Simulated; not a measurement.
# S2O6Be2, a composed functional: a self-consistent calculation at fixed positions

Program: an electronic-structure code (development build), plane waves with its own PAW datasets. The cell is a known structure type with other elements put in, at an estimated volume. It was generated, and needn't be a real material.

## Input

Lengths are in Å, energies in eV and positions fractional. Keys for the starting density, mixing and convergence are left out.

```yaml
crystal:
  lattice:
    - [2.427295, 4.204192, 0.0]
    - [-2.427295, 4.204192, 0.0]
    - [0.0, -2.802794, 4.647463]
  atoms:
    - { symbol: S, position: [0.3428, 0.3428, 0.0284] }
    - { symbol: S, position: [0.6572, 0.6572, 0.9716] }
    - { symbol: O, position: [0.5368, 0.943, 0.7767] }
    - { symbol: O, position: [0.2969, 0.5368, 0.7767] }
    - { symbol: O, position: [0.943, 0.2969, 0.7767] }
    - { symbol: O, position: [0.4632, 0.057, 0.2233] }
    - { symbol: O, position: [0.7031, 0.4632, 0.2233] }
    - { symbol: O, position: [0.057, 0.7031, 0.2233] }
    - { symbol: Be, position: [0.1446, 0.1446, 0.4338] }
    - { symbol: Be, position: [0.8554, 0.8554, 0.5662] }
kpoints:
  mp_grid: { grid: [3, 3, 2], shift: [0, 0, 0] }
magnetization:
  spin_polarized: false
scf:
  occupations: { method: fermi_dirac, width: 0.0261 }
hamiltonian:
  pseudopotentials: { kind: paw }
  xc:
    exchange: pbe
    correlation: pbe
    exx: { coeff: 0.403, omega: 0.214 }
basis:
  ecutwfc: 420
```

## Result

The hybrid ran on the mesh above. Its free energy and density were then corrected to a 5×5×4 mesh, by adding the change that a PBE run showed between the two meshes.

- Free energy: -5380.2174 eV per cell, -538.0217 eV per atom (its zero depends on the PAW datasets)
- Valence electrons: 52
- k-points at the start of the run: 10
- Spin: not polarised

Electrons near each atom are the smooth valence density's integral over a sphere (radii in Å: S 1.32, O 0.95, Be 1.31). The spheres may overlap, only waves up to 11 Å⁻¹ are summed, and the values aren't ionic charges.

| Atom | Electrons |
|---|---|
| S 1 | 6.39 |
| S 2 | 6.39 |
| O 3 | 5.79 |
| O 4 | 5.79 |
| O 5 | 5.79 |
| O 6 | 5.79 |
| O 7 | 5.79 |
| O 8 | 5.79 |
| Be 9 | 1.40 |
| Be 10 | 1.40 |

Long-wave Fourier components of the smooth valence density, as its integral over the cell times exp(-iG·r), in electrons:

| h k l | d, Å | Re | Im |
|---|---|---|---|
| 0 0 1 | 4.647 | 11.2 | 0.00 |
| 1 1 -1 | 4.025 | -6.19 | 0.00 |
| 0 1 0 | 4.025 | -6.18 | 0.00 |
| 1 0 0 | 4.025 | -6.18 | 0.00 |
| 0 1 -1 | 3.600 | -6.80 | 0.00 |
| 1 0 -1 | 3.600 | -6.80 | 0.00 |
| 1 1 0 | 3.600 | -6.80 | 0.00 |
| 1 1 -2 | 2.683 | -0.18 | 0.00 |
| 0 1 1 | 2.683 | -0.18 | 0.00 |
| 1 0 1 | 2.683 | -0.18 | 0.00 |
| 1 2 -1 | 2.427 | -7.30 | 0.00 |
| 2 1 -1 | 2.427 | -7.30 | 0.00 |
| 1 -1 0 | 2.427 | -7.30 | 0.00 |
| 0 1 -2 | 2.324 | 0.73 | 0.00 |

This state isn't known to be the ground state.
